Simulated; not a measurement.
# Hg2Na4O8, a composed functional: a self-consistent calculation at fixed positions

Program: an electronic-structure code (development build), plane waves with its own PAW datasets. The cell is a known structure type with other elements put in, at an estimated volume. It was generated, and needn't be a real material.

## Input

Lengths are in Å, energies in eV and positions fractional. Keys for the starting density, mixing and convergence are left out.

```yaml
crystal:
  lattice:
    - [0.0, 4.62414, 4.62414]
    - [4.62414, 0.0, 4.62414]
    - [4.62414, 4.62414, 0.0]
  atoms:
    - { symbol: Hg, position: [0.375, 0.375, 0.375] }
    - { symbol: Hg, position: [0.625, 0.625, 0.625] }
    - { symbol: Na, position: [0.0, 0.0, 0.0] }
    - { symbol: Na, position: [0.5, 0.0, 0.0] }
    - { symbol: Na, position: [0.0, 0.0, 0.5] }
    - { symbol: Na, position: [0.0, 0.5, 0.0] }
    - { symbol: O, position: [0.22968, 0.22968, 0.22968] }
    - { symbol: O, position: [0.18904, 0.77032, 0.77032] }
    - { symbol: O, position: [0.22968, 0.22968, 0.81096] }
    - { symbol: O, position: [0.77032, 0.18904, 0.77032] }
    - { symbol: O, position: [0.81096, 0.22968, 0.22968] }
    - { symbol: O, position: [0.77032, 0.77032, 0.77032] }
    - { symbol: O, position: [0.22968, 0.81096, 0.22968] }
    - { symbol: O, position: [0.77032, 0.77032, 0.18904] }
kpoints:
  mp_grid: { grid: [4, 4, 4], shift: [0.0, 0.0, 0.0] }
magnetization:
  spin_polarized: false
scf:
  occupations: { method: fermi_dirac }
  lower_state_search: "off"
hamiltonian:
  pseudopotentials: { kind: paw }
  xc: { exchange: b88, correlation: pbe }
basis:
  ecutwfc: 420
```

## Result

- Free energy: -38191.0470 eV per cell, -2727.9319 eV per atom (its zero depends on the PAW datasets)
- Energy extrapolated to zero smearing: -38190.6062 eV per cell
- Valence electrons: 124
- k-points at the start of the run: 8
- Spin: not polarised

Electrons near each atom are the smooth valence density's integral over a sphere (radii in Å: Hg 1.40, Na 1.40, O 0.95). The spheres may overlap, only waves up to 11 Å⁻¹ are summed, and the values aren't ionic charges.

| Atom | Electrons |
|---|---|
| Hg 1 | 18.34 |
| Hg 2 | 18.34 |
| Na 3 | 8.98 |
| Na 4 | 8.98 |
| Na 5 | 8.98 |
| Na 6 | 8.98 |
| O 7 | 5.37 |
| O 8 | 5.37 |
| O 9 | 5.37 |
| O 10 | 5.37 |
| O 11 | 5.37 |
| O 12 | 5.37 |
| O 13 | 5.37 |
| O 14 | 5.37 |

Long-wave Fourier components of the smooth valence density, as its integral over the cell times exp(-iG·r), in electrons:

| h k l | d, Å | Re | Im |
|---|---|---|---|
| 0 0 1 | 5.340 | 0.50 | 0.00 |
| 0 1 0 | 5.340 | 0.50 | 0.00 |
| 1 0 0 | 5.340 | 0.50 | 0.00 |
| 1 1 1 | 5.340 | -0.50 | 0.00 |
| 0 1 -1 | 3.270 | 28.8 | 0.00 |
| 1 0 -1 | 3.270 | 28.8 | 0.00 |
| 1 1 2 | 3.270 | -28.8 | 0.00 |
| 1 2 1 | 3.270 | -28.8 | 0.00 |
| 1 -1 0 | 3.270 | 28.8 | 0.00 |
| 2 1 1 | 3.270 | -28.8 | 0.00 |
| 1 1 -1 | 2.788 | -27.2 | 0.00 |
| 1 2 0 | 2.788 | 27.2 | 0.00 |
| 2 1 0 | 2.788 | 27.2 | 0.00 |
| 2 2 1 | 2.788 | 27.2 | 0.00 |

This state isn't known to be the ground state.
